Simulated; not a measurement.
# CrKN2S7, r2SCAN: a self-consistent calculation at fixed positions

Program: an electronic-structure code (development build), plane waves with its own PAW datasets. The cell is a known structure type with other elements put in, then strained and with its atoms displaced. It was generated, and needn't be a real material.

## Input

Lengths are in Å, energies in eV and positions fractional. Keys for the starting density, mixing and convergence are left out.

```yaml
crystal:
  lattice:
    - [4.260865, 4.610334, 0.010494]
    - [3.979842, -4.360689, -0.156214]
    - [0.954142, -0.082936, -6.026086]
  atoms:
    - { symbol: Cr, position: [0.486656, 0.507794, 0.99614] }
    - { symbol: K, position: [0.092687, 0.898751, 0.508045] }
    - { symbol: "N", position: [0.054465, 0.353291, 0.918139] }
    - { symbol: "N", position: [0.646285, 0.949677, 0.085381] }
    - { symbol: S, position: [0.824083, 0.470345, 0.76935] }
    - { symbol: S, position: [0.529481, 0.181388, 0.230645] }
    - { symbol: S, position: [0.518126, 0.852189, 0.827213] }
    - { symbol: S, position: [0.152389, 0.486999, 0.176411] }
    - { symbol: S, position: [0.311468, 0.371746, 0.717575] }
    - { symbol: S, position: [0.634351, 0.683151, 0.286325] }
    - { symbol: S, position: [0.980458, 0.017764, 0.00902] }
kpoints:
  mp_grid: { grid: [3, 3, 3], shift: [0.5, 0.0, 0.5] }
magnetization:
  spin_polarized: false
scf:
  occupations: { method: fermi_dirac }
  lower_state_search: "off"
hamiltonian:
  pseudopotentials: { kind: paw }
  xc: r2scan
basis:
  ecutwfc: 500
```

## Result

- Free energy: -12032.3064 eV per cell, -1093.8460 eV per atom (its zero depends on the PAW datasets)
- Energy extrapolated to zero smearing: -12032.2224 eV per cell
- Valence electrons: 75
- k-points at the start of the run: 14
- Spin: not polarised

Electrons near each atom are the smooth valence density's integral over a sphere (radii in Å: Cr 1.40, K 1.40, N 1.02, S 1.32). The spheres may overlap, only waves up to 11 Å⁻¹ are summed, and the values aren't ionic charges.

| Atom | Electrons |
|---|---|
| Cr 1 | 13.95 |
| K 2 | 7.83 |
| N 3 | 4.75 |
| N 4 | 4.77 |
| S 5 | 5.30 |
| S 6 | 5.37 |
| S 7 | 5.35 |
| S 8 | 5.26 |
| S 9 | 5.31 |
| S 10 | 5.37 |
| S 11 | 5.15 |

Long-wave Fourier components of the smooth valence density, as its integral over the cell times exp(-iG·r), in electrons:

| h k l | d, Å | Re | Im |
|---|---|---|---|
| 1 0 0 | 6.218 | -9.58 | -1.56 |
| 0 0 1 | 6.005 | 20.9 | 0.30 |
| 0 1 0 | 5.817 | -9.99 | 1.45 |
| 1 0 1 | 4.574 | -9.12 | 8.21 |
| 0 1 1 | 4.534 | -9.30 | -9.32 |
| 1 -1 0 | 4.477 | 13.6 | 6.95 |
| 1 0 -1 | 4.104 | -14.3 | -0.13 |
| 1 1 0 | 4.051 | 4.51 | 1.03 |
| 0 1 -1 | 3.895 | -13.2 | -0.43 |
| 1 1 1 | 3.670 | 8.05 | 0.42 |
| 1 -1 -1 | 3.657 | 6.26 | 14.9 |
| 1 -1 1 | 3.525 | 6.32 | 14.7 |
| 1 1 -1 | 3.115 | -4.36 | 0.01 |
| 2 0 0 | 3.109 | 16.0 | -10.3 |

This state isn't known to be the ground state.
